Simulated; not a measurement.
# Zn2Y2, PBE: a self-consistent calculation at fixed positions

Program: an electronic-structure code (development build), plane waves with its own PAW datasets. The cell is strained, with displaced atoms. It was generated, and needn't be a real material.

## Input

Lengths are in Å, energies in eV and positions fractional. Keys for the starting density, mixing and convergence are left out.

```yaml
crystal:
  lattice:
    - [7.388614, -0.271806, 0.22062]
    - [-0.135903, 3.435863, 0.090841]
    - [0.11031, 0.090841, 3.640182]
  atoms:
    - { symbol: Zn, position: [0.247947, 0.505453, 0.493997] }
    - { symbol: Zn, position: [0.735321, 0.502792, 0.451946] }
    - { symbol: "Y", position: [0.990587, 0.965124, 0.045704] }
    - { symbol: "Y", position: [0.484858, 0.001629, 0.017582] }
kpoints:
  mp_grid: { grid: [3, 5, 5], shift: [0.5, 0.0, 0.5] }
magnetization:
  spin_polarized: false
scf:
  occupations: { method: fermi_dirac, width: 0.0365 }
  lower_state_search: "off"
hamiltonian:
  pseudopotentials: { kind: paw }
  xc: pbe
basis:
  ecutwfc: 420
```

## Result

- Free energy: -14336.5019 eV per cell, -3584.1255 eV per atom (its zero depends on the PAW datasets)
- Energy extrapolated to zero smearing: -14336.4928 eV per cell
- Valence electrons: 46
- k-points at the start of the run: 38
- Spin: not polarised

Electrons near each atom are the smooth valence density's integral over a sphere (radii in Å: Zn 1.40, Y 1.40). The spheres may overlap, only waves up to 11 Å⁻¹ are summed, and the values aren't ionic charges.

| Atom | Electrons |
|---|---|
| Zn 1 | 11.26 |
| Zn 2 | 11.26 |
| Y 3 | 8.89 |
| Y 4 | 8.89 |

Long-wave Fourier components of the smooth valence density, as its integral over the cell times exp(-iG·r), in electrons:

| h k l | d, Å | Re | Im |
|---|---|---|---|
| 1 0 0 | 7.361 | -0.86 | -0.38 |
| 2 0 0 | 3.681 | -5.88 | 0.04 |
| 0 0 1 | 3.631 | -5.82 | -5.68 |
| 0 1 0 | 3.425 | -6.31 | 1.73 |
| 1 0 1 | 3.341 | 2.84 | -0.55 |
| 1 -1 0 | 3.203 | 0.50 | -1.43 |
| 1 0 -1 | 3.178 | -1.83 | 0.94 |
| 1 1 0 | 3.016 | 0.62 | 1.01 |
| 2 0 1 | 2.671 | 23.7 | 3.78 |
| 2 -1 0 | 2.612 | 23.9 | 2.45 |
| 0 1 1 | 2.562 | 23.4 | 1.39 |
| 2 0 -1 | 2.507 | 22.7 | 1.84 |
| 3 0 0 | 2.454 | 1.82 | -0.16 |
| 1 -1 -1 | 2.431 | 1.54 | -0.48 |

This state isn't known to be the ground state.
